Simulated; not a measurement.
# Te4K4Mn2, a composed functional: a self-consistent calculation at fixed positions

Program: an electronic-structure code (development build), plane waves with its own PAW datasets. The cell is disordered. It was generated, and needn't be a real material.

## Input

Lengths are in Å, energies in eV and positions fractional. Keys for the starting density, mixing and convergence are left out.

```yaml
crystal:
  lattice:
    - [7.182844, -0.12013, 0.137832]
    - [1.782302, 7.470675, -1.404224]
    - [1.097921, 0.823567, 7.440328]
  atoms:
    - { symbol: Te, position: [0.900342, 0.023198, 0.206773] }
    - { symbol: Te, position: [0.624327, 0.774958, 0.553678] }
    - { symbol: Te, position: [0.283929, 0.153674, 0.181473] }
    - { symbol: Te, position: [0.055242, 0.99689, 0.56714] }
    - { symbol: K, position: [0.815276, 0.435173, 0.819851] }
    - { symbol: K, position: [0.294939, 0.57093, 0.372069] }
    - { symbol: K, position: [0.394712, 0.210212, 0.718254] }
    - { symbol: K, position: [0.232868, 0.719427, 0.887723] }
    - { symbol: Mn, position: [0.601962, 0.808335, 0.121616] }
    - { symbol: Mn, position: [0.885308, 0.421261, 0.2814] }
kpoints:
  mp_grid: { grid: [3, 3, 3], shift: [0.5, 0.5, 0.5] }
magnetization:
  spin_polarized: false
scf:
  occupations: { method: fermi_dirac }
  lower_state_search: "off"
hamiltonian:
  pseudopotentials: { kind: paw }
  xc: { exchange: { b88: 0.39, rpw86: 0.61 }, correlation: pbesol }
basis:
  ecutwfc: 420
```

## Result

- Free energy: -42169.2290 eV per cell, -4216.9229 eV per atom (its zero depends on the PAW datasets)
- Energy extrapolated to zero smearing: -42168.7915 eV per cell
- Valence electrons: 130
- k-points at the start of the run: 14
- Spin: not polarised

Electrons near each atom are the smooth valence density's integral over a sphere (radii in Å: Te 1.40, K 1.40, Mn 1.40). The spheres may overlap, only waves up to 11 Å⁻¹ are summed, and the values aren't ionic charges.

| Atom | Electrons |
|---|---|
| Te 1 | 13.94 |
| Te 2 | 13.99 |
| Te 3 | 14.01 |
| Te 4 | 14.02 |
| K 5 | 7.82 |
| K 6 | 7.83 |
| K 7 | 7.81 |
| K 8 | 7.83 |
| Mn 9 | 13.82 |
| Mn 10 | 13.81 |

Long-wave Fourier components of the smooth valence density, as its integral over the cell times exp(-iG·r), in electrons:

| h k l | d, Å | Re | Im |
|---|---|---|---|
| 0 1 0 | 7.614 | 18.4 | 7.54 |
| 0 0 1 | 7.444 | -7.37 | -25.6 |
| 1 0 0 | 6.919 | 6.79 | 4.38 |
| 1 1 0 | 5.788 | -8.57 | -26.5 |
| 1 0 1 | 5.576 | 0.29 | -10.3 |
| 0 1 -1 | 5.537 | 5.53 | 1.08 |
| 0 1 1 | 5.131 | -8.34 | -9.56 |
| 1 1 1 | 4.777 | -13.7 | 11.1 |
| 1 0 -1 | 4.678 | -12.1 | 7.69 |
| 1 -1 0 | 4.641 | 17.8 | 10.9 |
| 1 1 -1 | 4.386 | -0.74 | -6.71 |
| 1 -1 1 | 4.263 | 4.99 | -6.70 |
| 0 2 0 | 3.807 | 1.87 | 2.26 |
| 0 0 2 | 3.722 | -19.2 | -22.7 |

This state isn't known to be the ground state.
